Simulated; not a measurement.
# Sm2O2I2, a composed functional: a self-consistent calculation at fixed positions

Program: an electronic-structure code (development build), plane waves with its own PAW datasets. The cell is a known structure type with other elements put in, then strained and with its atoms displaced. It was generated, and needn't be a real material.

## Input

Lengths are in Å, energies in eV and positions fractional. Keys for the starting density, mixing and convergence are left out.

```yaml
crystal:
  lattice:
    - [4.039077, 0.05264, 0.026225]
    - [0.05264, 4.136019, 0.015894]
    - [0.058804, 0.035638, 9.254489]
  atoms:
    - { symbol: Sm, position: [0.967458, 0.495635, 0.108862] }
    - { symbol: Sm, position: [0.487688, 0.997198, 0.88606] }
    - { symbol: O, position: [0.986933, 0.003443, 0.998205] }
    - { symbol: O, position: [0.504656, 0.509577, 0.001494] }
    - { symbol: I, position: [0.032113, 0.463239, 0.694125] }
    - { symbol: I, position: [0.511008, 0.998265, 0.331366] }
kpoints:
  mp_grid: { grid: [5, 4, 2], shift: [0.5, 0.0, 0.0] }
magnetization:
  spin_polarized: false
scf:
  occupations: { method: fermi_dirac }
  lower_state_search: "off"
hamiltonian:
  pseudopotentials: { kind: paw }
  xc:
    exchange: { pbe: { weight: 1.0, kappa: 0.917, mu: 0.1016 } }
    correlation: { pbe: { weight: 1.0, beta: 0.0887 } }
basis:
  ecutwfc: 420
```

## Result

- Free energy: -32094.7340 eV per cell, -5349.1223 eV per atom (its zero depends on the PAW datasets)
- Energy extrapolated to zero smearing: -32093.9947 eV per cell
- Valence electrons: 78
- k-points at the start of the run: 22
- Spin: not polarised

Electrons near each atom are the smooth valence density's integral over a sphere (radii in Å: Sm 1.40, O 0.95, I 1.40). The spheres may overlap, only waves up to 11 Å⁻¹ are summed, and the values aren't ionic charges.

| Atom | Electrons |
|---|---|
| Sm 1 | 13.80 |
| Sm 2 | 13.78 |
| O 3 | 5.67 |
| O 4 | 5.68 |
| I 5 | 15.10 |
| I 6 | 15.06 |

Long-wave Fourier components of the smooth valence density, as the integral over the cell of the density times exp(-iG·r), in electrons:

| h k l | d, Å | Re | Im |
|---|---|---|---|
| 0 0 1 | 9.254 | 20.9 | 1.41 |
| 0 0 2 | 4.627 | -2.32 | 2.98 |
| 0 1 0 | 4.135 | 0.36 | -2.69 |
| 1 0 0 | 4.038 | -0.43 | 0.31 |
| 0 1 1 | 3.786 | 0.37 | -7.01 |
| 0 1 -1 | 3.765 | -4.47 | 8.97 |
| 1 0 1 | 3.718 | 6.68 | 10.3 |
| 1 0 -1 | 3.684 | -2.96 | -6.30 |
| 0 1 2 | 3.095 | -0.27 | 35.0 |
| 0 0 3 | 3.085 | 19.4 | -5.13 |
| 0 1 -2 | 3.072 | 3.72 | -30.9 |
| 1 0 2 | 3.062 | -1.32 | -30.2 |
| 1 0 -2 | 3.023 | -2.29 | 33.8 |
| 1 1 0 | 2.927 | -27.4 | -2.58 |

This state isn't known to be the ground state. Spin polarisation was switched off, and a magnetic state may lie much lower.
